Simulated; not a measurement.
# Th4Te4, LDA: a self-consistent calculation at fixed positions

Program: an electronic-structure code (development build), plane waves with its own PAW datasets. The cell is disordered. It was generated, and needn't be a real material.

## Input

Lengths are in Å, energies in eV and positions fractional. Keys for the starting density, mixing and convergence are left out.

```yaml
crystal:
  lattice:
    - [6.820148, 0.576358, 0.141829]
    - [-1.251341, 5.988043, -0.06893]
    - [1.133949, -0.644229, 6.040201]
  atoms:
    - { symbol: Th, position: [0.511385, 0.001537, 0.328961] }
    - { symbol: Th, position: [0.466648, 0.464621, 0.026552] }
    - { symbol: Th, position: [0.741058, 0.534499, 0.489837] }
    - { symbol: Th, position: [0.02369, 0.148956, 0.901382] }
    - { symbol: Te, position: [0.266903, 0.716994, 0.708652] }
    - { symbol: Te, position: [0.590939, 0.991937, 0.809986] }
    - { symbol: Te, position: [0.056252, 0.903286, 0.301188] }
    - { symbol: Te, position: [0.157312, 0.339311, 0.445493] }
kpoints:
  mp_grid: { grid: [3, 3, 3], shift: [0.0, 0.5, 0.5] }
magnetization:
  spin_polarized: false
scf:
  occupations: { method: methfessel_paxton, width: 0.1288 }
  lower_state_search: "off"
hamiltonian:
  pseudopotentials: { kind: paw }
  xc: lda
basis:
  ecutwfc: 420
```

## Result

- Free energy: -78799.4925 eV per cell, -9849.9366 eV per atom (its zero depends on the PAW datasets)
- Energy extrapolated to zero smearing: -78799.4893 eV per cell
- Valence electrons: 112
- k-points at the start of the run: 14
- Spin: not polarised

Electrons near each atom are the smooth valence density's integral over a sphere (radii in Å: Th 1.40, Te 1.40). The spheres may overlap, only waves up to 11 Å⁻¹ are summed, and the values aren't ionic charges.

| Atom | Electrons |
|---|---|
| Th 1 | 8.63 |
| Th 2 | 8.60 |
| Th 3 | 8.55 |
| Th 4 | 8.53 |
| Te 5 | 14.31 |
| Te 6 | 14.34 |
| Te 7 | 14.28 |
| Te 8 | 14.35 |

Long-wave Fourier components of the smooth valence density, as its integral over the cell times exp(-iG·r), in electrons:

| h k l | d, Å | Re | Im |
|---|---|---|---|
| 1 0 0 | 6.685 | -2.15 | -16.4 |
| 0 1 0 | 6.021 | 11.7 | 3.16 |
| 0 0 1 | 6.010 | -12.8 | 3.65 |
| 1 0 1 | 4.931 | -11.8 | -5.77 |
| 1 -1 0 | 4.702 | -2.69 | 10.7 |
| 0 1 -1 | 4.561 | 14.3 | -2.29 |
| 1 1 0 | 4.276 | 2.63 | 1.00 |
| 1 -1 1 | 4.197 | -14.4 | -16.8 |
| 1 0 -1 | 4.117 | -9.90 | 20.2 |
| 0 1 1 | 4.000 | 1.89 | -2.52 |
| 1 1 1 | 3.521 | 9.69 | 4.82 |
| 1 1 -1 | 3.448 | 10.6 | 3.84 |
| 1 -1 -1 | 3.351 | 17.3 | 21.2 |
| 2 0 0 | 3.342 | 6.63 | -23.9 |

This state isn't known to be the ground state.
